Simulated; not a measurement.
# HRbSnCa, a composed functional: a self-consistent calculation at fixed positions

Program: an electronic-structure code (development build), plane waves with its own PAW datasets. The cell is a known structure type with other elements put in, then strained and with its atoms displaced. It was generated, and needn't be a real material.

## Input

Lengths are in Å, energies in eV and positions fractional. Keys for the starting density, mixing and convergence are left out.

```yaml
crystal:
  lattice:
    - [2.362839, 4.083556, 0.005036]
    - [-2.369811, 4.087581, 0.002459]
    - [0.002919, 0.004902, 5.349414]
  atoms:
    - { symbol: H, position: [0.650223, 0.683798, 0.937413] }
    - { symbol: Rb, position: [0.364763, 0.334983, 0.446922] }
    - { symbol: Sn, position: [0.692481, 0.617146, 0.595396] }
    - { symbol: Ca, position: [0.067187, 0.945887, 0.989936] }
kpoints:
  mp_grid: { grid: [3, 3, 2], shift: [0, 0, 0] }
magnetization:
  spin_polarized: false
scf:
  occupations: { method: fermi_dirac, width: 0.0158 }
hamiltonian:
  pseudopotentials: { kind: paw }
  xc: { exchange: pbesol, correlation: pbesol, exx: { coeff: 0.179 } }
basis:
  ecutwfc: 420
```

## Result

The hybrid ran on the mesh above. Its free energy and density were then corrected to a 5×5×4 mesh, by adding the change that a PBEsol run showed between the two meshes.

- Free energy: -11008.0452 eV per cell, -2752.0113 eV per atom (its zero depends on the PAW datasets)
- Valence electrons: 34
- k-points at the start of the run: 10
- Spin: not polarised

Electrons near each atom are the smooth valence density's integral over a sphere (radii in Å: H 0.66, Rb 1.40, Sn 1.40, Ca 1.40). The spheres may overlap, only waves up to 11 Å⁻¹ are summed, and the values aren't ionic charges.

| Atom | Electrons |
|---|---|
| H 1 | 0.60 |
| Rb 2 | 7.70 |
| Sn 3 | 12.49 |
| Ca 4 | 8.33 |

Long-wave Fourier components of the smooth valence density, as its integral over the cell times exp(-iG·r), in electrons:

| h k l | d, Å | Re | Im |
|---|---|---|---|
| 0 0 1 | 5.349 | -7.43 | 5.34 |
| 0 1 0 | 4.098 | -4.29 | 5.11 |
| 1 0 0 | 4.092 | -1.57 | 3.21 |
| 1 1 0 | 4.086 | 0.94 | -5.53 |
| 0 1 -1 | 3.253 | 17.7 | 4.09 |
| 0 1 1 | 3.253 | 7.88 | -1.12 |
| 1 0 1 | 3.253 | 4.57 | -5.82 |
| 1 1 1 | 3.250 | 15.8 | 0.63 |
| 1 0 -1 | 3.247 | 16.1 | -4.88 |
| 1 1 -1 | 3.244 | 3.22 | 2.51 |
| 0 0 2 | 2.675 | 10.9 | -3.51 |
| 1 -1 0 | 2.366 | 12.1 | -6.36 |
| 1 2 0 | 2.362 | 13.3 | 3.29 |
| 2 1 0 | 2.359 | 13.3 | -3.28 |

This state isn't known to be the ground state.
